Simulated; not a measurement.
# F6Pd2, PBE: a self-consistent calculation at fixed positions

Program: an electronic-structure code (development build), plane waves with its own PAW datasets. The cell is strained, with displaced atoms. It was generated, and needn't be a real material.

## Input

Lengths are in Å, energies in eV and positions fractional. Keys for the starting density, mixing and convergence are left out.

```yaml
crystal:
  lattice:
    - [2.191763, -1.669883, -4.157201]
    - [-0.132591, 2.665338, -4.161776]
    - [3.245873, 1.560218, 4.259512]
  atoms:
    - { symbol: F, position: [0.881542, 0.579367, 0.711756] }
    - { symbol: F, position: [0.234708, 0.892763, 0.693807] }
    - { symbol: F, position: [0.568985, 0.225063, 0.762755] }
    - { symbol: F, position: [0.065213, 0.416518, 0.258605] }
    - { symbol: F, position: [0.741021, 0.081692, 0.252179] }
    - { symbol: F, position: [0.410492, 0.765481, 0.223091] }
    - { symbol: Pd, position: [0.021681, 0.004371, 0.982728] }
    - { symbol: Pd, position: [0.450269, 0.524634, 0.476525] }
kpoints:
  mp_grid: { grid: [5, 5, 4], shift: [0.5, 0.5, 0.5] }
magnetization:
  spin_polarized: false
scf:
  occupations: { method: gaussian, width: 0.0388 }
  lower_state_search: "off"
hamiltonian:
  pseudopotentials: { kind: paw }
  xc: pbe
basis:
  ecutwfc: 420
```

## Result

- Free energy: -18787.3516 eV per cell, -2348.4190 eV per atom (its zero depends on the PAW datasets)
- Energy extrapolated to zero smearing: -18787.3494 eV per cell
- Valence electrons: 78
- k-points at the start of the run: 50
- Spin: not polarised

Electrons near each atom are the smooth valence density's integral over a sphere (radii in Å: F 0.96, Pd 1.40). The spheres may overlap, only waves up to 11 Å⁻¹ are summed, and the values aren't ionic charges.

| Atom | Electrons |
|---|---|
| F 1 | 6.66 |
| F 2 | 6.84 |
| F 3 | 6.62 |
| F 4 | 6.76 |
| F 5 | 6.63 |
| F 6 | 6.67 |
| Pd 7 | 17.52 |
| Pd 8 | 17.98 |

Long-wave Fourier components of the smooth valence density, as the integral over the cell of the density times exp(-iG·r), in electrons:

| h k l | d, Å | Re | Im |
|---|---|---|---|
| 0 0 1 | 4.598 | -2.46 | -1.05 |
| 1 1 -1 | 4.183 | 1.26 | -2.97 |
| 1 0 0 | 4.106 | 0.07 | -4.94 |
| 0 1 0 | 3.984 | 1.19 | 2.38 |
| 0 1 -1 | 3.727 | 25.8 | -6.41 |
| 1 0 -1 | 3.633 | 22.8 | 0.52 |
| 1 1 0 | 3.557 | 24.6 | -0.66 |
| 1 1 -2 | 2.775 | 26.9 | -5.08 |
| 1 0 1 | 2.697 | 17.0 | 4.39 |
| 0 1 1 | 2.594 | 19.8 | -0.61 |
| 2 1 -1 | 2.493 | 2.51 | -2.98 |
| 1 2 -1 | 2.465 | 7.29 | -5.19 |
| 1 -1 0 | 2.457 | 2.98 | 2.44 |
| 0 1 -2 | 2.387 | -5.16 | 3.16 |

This state isn't known to be the ground state.
